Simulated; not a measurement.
# Ag2La2Sb4, a composed functional: a self-consistent calculation at fixed positions

Program: an electronic-structure code (development build), plane waves with its own PAW datasets. The cell is strained, with displaced atoms. It was generated, and needn't be a real material.

## Input

Lengths are in Å, energies in eV and positions fractional. Keys for the starting density, mixing and convergence are left out.

```yaml
crystal:
  lattice:
    - [4.385467, 0.011531, -0.009278]
    - [0.011531, 4.367159, -0.010399]
    - [-0.02296, -0.025734, 10.841762]
  atoms:
    - { symbol: Ag, position: [0.765743, 0.229409, 0.992336] }
    - { symbol: Ag, position: [0.221916, 0.735165, 0.007012] }
    - { symbol: La, position: [0.234756, 0.228491, 0.756925] }
    - { symbol: La, position: [0.789377, 0.745171, 0.235006] }
    - { symbol: Sb, position: [0.232377, 0.244277, 0.329912] }
    - { symbol: Sb, position: [0.775584, 0.748073, 0.657452] }
    - { symbol: Sb, position: [0.779013, 0.263514, 0.504612] }
    - { symbol: Sb, position: [0.261928, 0.790321, 0.506322] }
kpoints:
  mp_grid: { grid: [4, 4, 2], shift: [0.5, 0.0, 0.0] }
magnetization:
  spin_polarized: false
scf:
  occupations: { method: fermi_dirac }
  lower_state_search: "off"
hamiltonian:
  pseudopotentials: { kind: paw }
  xc: { exchange: b88, correlation: lda }
basis:
  ecutwfc: 420
```

## Result

- Free energy: -54252.4667 eV per cell, -6781.5583 eV per atom (its zero depends on the PAW datasets)
- Energy extrapolated to zero smearing: -54252.3702 eV per cell
- Valence electrons: 120
- k-points at the start of the run: 16
- Spin: not polarised

Electrons near each atom are the smooth valence density's integral over a sphere (radii in Å: Ag 1.40, La 1.40, Sb 1.40). The spheres may overlap, only waves up to 11 Å⁻¹ are summed, and the values aren't ionic charges.

| Atom | Electrons |
|---|---|
| Ag 1 | 18.01 |
| Ag 2 | 18.01 |
| La 3 | 8.29 |
| La 4 | 8.27 |
| Sb 5 | 13.43 |
| Sb 6 | 13.51 |
| Sb 7 | 13.43 |
| Sb 8 | 13.43 |

Long-wave Fourier components of the smooth valence density, as its integral over the cell times exp(-iG·r), in electrons:

| h k l | d, Å | Re | Im |
|---|---|---|---|
| 0 0 1 | 10.842 | -5.14 | 0.50 |
| 0 0 2 | 5.421 | 30.9 | -3.29 |
| 1 0 0 | 4.385 | 10.9 | -0.30 |
| 0 1 0 | 4.367 | 3.42 | -0.27 |
| 1 0 -1 | 4.071 | 9.72 | 0.45 |
| 1 0 1 | 4.059 | -6.55 | -0.57 |
| 0 1 -1 | 4.058 | 4.25 | -0.83 |
| 0 1 1 | 4.044 | -7.00 | 0.77 |
| 0 0 3 | 3.614 | 26.3 | 4.61 |
| 1 0 -2 | 3.417 | -13.8 | 2.47 |
| 0 1 -2 | 3.409 | -19.8 | 0.60 |
| 1 0 2 | 3.402 | 17.4 | 0.76 |
| 0 1 2 | 3.393 | 22.6 | 1.75 |
| 1 1 0 | 3.103 | 16.6 | -1.62 |

This state isn't known to be the ground state.
